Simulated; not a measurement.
# Br8Ce2Mg2, PBE: a self-consistent calculation at fixed positions

Program: an electronic-structure code (development build), plane waves with its own PAW datasets. The cell is a slab in vacuum. It was generated, and needn't be a real material.

## Input

Lengths are in Å, energies in eV and positions fractional. Keys for the starting density, mixing and convergence are left out.

```yaml
crystal:
  lattice:
    - [7.782652, 0.0, 0.0]
    - [1.878284, 11.721562, 0.0]
    - [0.0, 0.0, 15.582069]
  atoms:
    - { symbol: Br, position: [0.932286, 0.441463, 0.121212] }
    - { symbol: Br, position: [0.577447, 0.606346, 0.013561] }
    - { symbol: Br, position: [0.386849, 0.084452, 0.148471] }
    - { symbol: Br, position: [0.432174, 0.330062, 0.013003] }
    - { symbol: Br, position: [0.755723, 0.040125, 0.046174] }
    - { symbol: Br, position: [0.364124, 0.766652, 0.187305] }
    - { symbol: Br, position: [0.493293, 0.478136, 0.230012] }
    - { symbol: Br, position: [0.948238, 0.734216, 0.102472] }
    - { symbol: Ce, position: [0.752636, 0.603014, 0.190735] }
    - { symbol: Ce, position: [0.581885, 0.848593, 0.095354] }
    - { symbol: Mg, position: [0.289899, 0.551078, 0.100344] }
    - { symbol: Mg, position: [0.05472, 0.941813, 0.181997] }
kpoints:
  mp_grid: { grid: [3, 2, 1], shift: [0.5, 0.0, 0.0] }
magnetization:
  spin_polarized: false
scf:
  occupations: { method: fermi_dirac }
  lower_state_search: "off"
hamiltonian:
  pseudopotentials: { kind: paw }
  xc: pbe
basis:
  ecutwfc: 420
```

## Result

- Free energy: -39274.8398 eV per cell, -3272.9033 eV per atom (its zero depends on the PAW datasets)
- Energy extrapolated to zero smearing: -39274.4976 eV per cell
- Valence electrons: 100
- k-points at the start of the run: 4
- Spin: not polarised

Electrons near each atom are the smooth valence density's integral over a sphere (radii in Å: Br 1.40, Ce 1.40, Mg 1.40). The spheres may overlap, only waves up to 11 Å⁻¹ are summed, and the values aren't ionic charges.

| Atom | Electrons |
|---|---|
| Br 1 | 6.20 |
| Br 2 | 6.06 |
| Br 3 | 5.98 |
| Br 4 | 5.97 |
| Br 5 | 6.02 |
| Br 6 | 6.23 |
| Br 7 | 6.13 |
| Br 8 | 6.17 |
| Ce 9 | 9.57 |
| Ce 10 | 9.41 |
| Mg 11 | 8.62 |
| Mg 12 | 8.61 |

Long-wave Fourier components of the smooth valence density, as its integral over the cell times exp(-iG·r), in electrons:

| h k l | d, Å | Re | Im |
|---|---|---|---|
| 0 0 1 | 15.582 | 63.6 | -61.9 |
| 0 1 0 | 11.722 | -11.4 | 24.6 |
| 0 1 1 | 9.367 | 13.6 | 19.6 |
| 0 1 -1 | 9.367 | -25.4 | 7.41 |
| 0 0 2 | 7.791 | 0.38 | -61.2 |
| 1 0 0 | 7.685 | -16.8 | 4.99 |
| 1 1 0 | 6.951 | 1.27 | -0.62 |
| 1 0 1 | 6.892 | -11.5 | 9.86 |
| 1 0 -1 | 6.892 | -13.0 | -0.78 |
| 0 1 2 | 6.489 | 19.6 | -4.41 |
| 0 1 -2 | 6.489 | -19.7 | -8.52 |
| 1 1 1 | 6.348 | -9.48 | 3.23 |
| 1 1 -1 | 6.348 | 3.07 | 7.23 |
| 1 -1 0 | 6.006 | 14.6 | -0.73 |

This state isn't known to be the ground state.
